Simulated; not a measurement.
# LaSi2Co2, r2SCANh: a self-consistent calculation at fixed positions

Program: an electronic-structure code (development build), plane waves with its own PAW datasets. The cell matches entry 1521864 of the Crystallography Open Database, at 0.983 times its volume per atom.

## Input

Lengths are in Å, energies in eV and positions fractional. Keys for the starting density, mixing and convergence are left out.

```yaml
crystal:
  lattice:
    - [0.0, 3.995386, 0.0]
    - [3.995386, 0.0, 0.0]
    - [1.997693, 1.997693, -5.011634]
  atoms:
    - { symbol: La, position: [0.0, 0.0, 0.0] }
    - { symbol: Si, position: [0.38, 0.38, 0.24] }
    - { symbol: Si, position: [0.62, 0.62, 0.76] }
    - { symbol: Co, position: [0.75, 0.25, 0.5], spin: 3.0 }
    - { symbol: Co, position: [0.25, 0.75, 0.5], spin: 3.0 }
kpoints:
  mp_grid: { grid: [5, 5, 4], shift: [0, 0, 0] }
magnetization:
  spin_polarized: true
scf:
  occupations: { method: fermi_dirac }
hamiltonian:
  pseudopotentials: { kind: paw }
  xc: r2scanh
basis:
  ecutwfc: 500
```

## Result

- Free energy: -17806.3056 eV per cell, -3561.2611 eV per atom (its zero depends on the PAW datasets)
- Energy extrapolated to zero smearing: -17806.2889 eV per cell
- Valence electrons: 53
- k-points at the start of the run: 33
- Spin: collinear
- Total spin moment of the cell: about 0.0 μB

Electrons near each atom are the smooth valence density's integral over a sphere (radii in Å: La 1.40, Si 1.40, Co 1.39). The spheres may overlap, only waves up to 11 Å⁻¹ are summed, and the values aren't ionic charges. The spin moments are the program's own, from other spheres that don't overlap.

| Atom | Electrons | Spin moment, μB |
|---|---|---|
| La 1 | 8.31 | 0.00 |
| Si 2 | 3.75 | 0.00 |
| Si 3 | 3.75 | 0.00 |
| Co 4 | 16.76 | 1.63 |
| Co 5 | 16.76 | -1.63 |

Long-wave Fourier components of the smooth valence density, as its integral over the cell times exp(-iG·r), in electrons:

| h k l | d, Å | Re | Im |
|---|---|---|---|
| 0 0 1 | 5.012 | -22.5 | 0.00 |
| 0 1 0 | 3.711 | 2.92 | 0.00 |
| 0 1 1 | 3.711 | 2.92 | 0.00 |
| 1 0 0 | 3.711 | 2.92 | 0.00 |
| 1 0 1 | 3.711 | 2.92 | 0.00 |
| 1 1 1 | 2.825 | -19.1 | 0.00 |
| 1 -1 0 | 2.825 | -19.1 | 0.00 |
| 0 1 2 | 2.563 | 3.68 | 0.00 |
| 0 1 -1 | 2.563 | 3.68 | 0.00 |
| 1 0 2 | 2.563 | 3.68 | 0.00 |
| 1 0 -1 | 2.563 | 3.68 | 0.00 |
| 0 0 2 | 2.506 | 24.2 | 0.00 |
| 1 1 0 | 2.461 | 25.0 | 0.00 |
| 1 1 2 | 2.461 | 25.0 | 0.00 |

This state isn't known to be the ground state.
